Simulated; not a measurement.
# Al6Ni4La2, a composed functional: a self-consistent calculation at fixed positions

Program: an electronic-structure code (development build), plane waves with its own PAW datasets. The cell is disordered. It was generated, and needn't be a real material.

## Input

Lengths are in Å, energies in eV and positions fractional. Keys for the starting density, mixing and convergence are left out.

```yaml
crystal:
  lattice:
    - [6.276273, 0.391118, -1.334559]
    - [0.227723, 5.436975, 0.375737]
    - [0.206199, 1.276045, 6.714815]
  atoms:
    - { symbol: Al, position: [0.023456, 0.98335, 0.61658] }
    - { symbol: Al, position: [0.471003, 0.814504, 0.396392] }
    - { symbol: Al, position: [0.70621, 0.643138, 0.733646] }
    - { symbol: Al, position: [0.497361, 0.291045, 0.194443] }
    - { symbol: Ni, position: [0.030528, 0.371823, 0.729583] }
    - { symbol: Ni, position: [0.280516, 0.437171, 0.417744] }
    - { symbol: Ni, position: [0.321025, 0.636967, 0.705071] }
    - { symbol: Ni, position: [0.855666, 0.710991, 0.419527] }
    - { symbol: Al, position: [0.065985, 0.696225, 0.964981] }
    - { symbol: Al, position: [0.743174, 0.597956, 0.10014] }
    - { symbol: La, position: [0.056566, 0.122644, 0.173158] }
    - { symbol: La, position: [0.475281, 0.078538, 0.83452] }
kpoints:
  mp_grid: { grid: [3, 4, 3], shift: [0.5, 0.0, 0.0] }
magnetization:
  spin_polarized: false
scf:
  occupations: { method: fermi_dirac }
  lower_state_search: "off"
hamiltonian:
  pseudopotentials: { kind: paw }
  xc: { exchange: { b88: 0.25, rpw86: 0.75 }, correlation: pbe }
basis:
  ecutwfc: 420
```

## Result

- Free energy: -39324.0769 eV per cell, -3277.0064 eV per atom (its zero depends on the PAW datasets)
- Energy extrapolated to zero smearing: -39323.9531 eV per cell
- Valence electrons: 112
- k-points at the start of the run: 19
- Spin: not polarised

Electrons near each atom are the smooth valence density's integral over a sphere (radii in Å: Al 1.40, Ni 1.38, La 1.40). The spheres may overlap, only waves up to 11 Å⁻¹ are summed, and the values aren't ionic charges.

| Atom | Electrons |
|---|---|
| Al 1 | 2.27 |
| Al 2 | 2.26 |
| Al 3 | 2.48 |
| Al 4 | 2.14 |
| Ni 5 | 17.66 |
| Ni 6 | 17.51 |
| Ni 7 | 17.77 |
| Ni 8 | 17.67 |
| Al 9 | 2.27 |
| Al 10 | 2.40 |
| La 11 | 8.36 |
| La 12 | 8.30 |

Long-wave Fourier components of the smooth valence density, as its integral over the cell times exp(-iG·r), in electrons:

| h k l | d, Å | Re | Im |
|---|---|---|---|
| 0 0 1 | 6.489 | -26.9 | 15.7 |
| 1 0 0 | 6.285 | 15.1 | -23.3 |
| 0 1 0 | 5.226 | -30.0 | 5.53 |
| 1 0 -1 | 5.023 | -19.1 | 9.26 |
| 0 1 1 | 4.756 | 23.7 | -24.0 |
| 1 1 0 | 4.315 | -18.5 | 11.9 |
| 1 0 1 | 4.134 | 7.76 | 3.92 |
| 1 -1 -1 | 3.826 | 7.59 | 20.7 |
| 1 -1 0 | 3.776 | 5.81 | 23.3 |
| 1 1 1 | 3.760 | 19.2 | -14.3 |
| 0 1 -1 | 3.615 | 19.3 | -2.32 |
| 1 1 -1 | 3.447 | -0.05 | -21.4 |
| 0 0 2 | 3.244 | -15.8 | 12.3 |
| 0 1 2 | 3.173 | -0.03 | 3.16 |

This state isn't known to be the ground state.
